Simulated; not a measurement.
# RhLiO2, PBEsol with spin-orbit coupling: a self-consistent calculation at fixed positions

Program: an electronic-structure code (development build), plane waves with its own PAW datasets. The cell is strained, with displaced atoms. It was generated, and needn't be a real material.

## Input

Lengths are in Å, energies in eV and positions fractional. Keys for the starting density, mixing and convergence are left out.

```yaml
crystal:
  lattice:
    - [2.937023, -0.021222, 0.034049]
    - [-1.48689, 2.685209, -0.055193]
    - [-1.420896, 0.83258, 4.801775]
  atoms:
    - { symbol: Rh, position: [0.989661, 0.006447, 0.992182], spin: 1, spin_axis: [-0.27991, 0.16401, 0.94591] }
    - { symbol: Li, position: [0.504257, 0.498316, 0.498922] }
    - { symbol: O, position: [0.240588, 0.753108, 0.758955] }
    - { symbol: O, position: [0.74555, 0.253476, 0.248789] }
kpoints:
  mp_grid: { grid: [7, 7, 4], shift: [0.5, 0.0, 0.0] }
magnetization:
  noncollinear: true
  spin_orbit: true
scf:
  occupations: { method: cold, width: 0.2385 }
hamiltonian:
  pseudopotentials: { kind: paw_fr }
  xc: pbesol
basis:
  ecutwfc: 420
```

## Result

- Free energy: -7664.9640 eV per cell, -1916.2410 eV per atom (its zero depends on the PAW datasets)
- Energy extrapolated to zero smearing: -7664.9640 eV per cell
- Valence electrons: 32
- k-points at the start of the run: 196
- Spin: spinor wavefunctions, with every site's spin moment under 0.01 μB

Electrons near each atom are the smooth valence density's integral over a sphere (radii in Å: Rh 1.40, Li 1.40, O 0.95). The spheres may overlap, only waves up to 11 Å⁻¹ are summed, and the values aren't ionic charges.

| Atom | Electrons |
|---|---|
| Rh 1 | 16.53 |
| Li 2 | 3.28 |
| O 3 | 5.65 |
| O 4 | 5.62 |

Long-wave Fourier components of the smooth valence density, as the integral over the cell of the density times exp(-iG·r), in electrons:

| h k l | d, Å | Re | Im |
|---|---|---|---|
| 0 0 1 | 4.829 | 11.8 | 0.64 |
| 0 1 0 | 2.643 | 7.72 | -0.41 |
| 1 -1 -1 | 2.534 | 7.03 | 0.56 |
| 1 0 0 | 2.523 | 7.45 | 0.65 |
| 0 1 1 | 2.485 | 2.94 | 0.46 |
| 1 -1 0 | 2.464 | 2.86 | 0.38 |
| 0 0 2 | 2.415 | 2.85 | 1.25 |
| 1 0 -1 | 2.409 | 2.83 | -0.43 |
| 0 1 -1 | 2.181 | 15.7 | -0.66 |
| 1 0 1 | 2.096 | 14.9 | 0.91 |
| 1 -1 -2 | 2.073 | 14.7 | 0.66 |
| 1 -1 1 | 1.963 | 4.93 | 1.06 |
| 0 1 2 | 1.938 | 4.64 | 0.36 |
| 1 0 -2 | 1.913 | 4.40 | -0.18 |

This state isn't known to be the ground state.
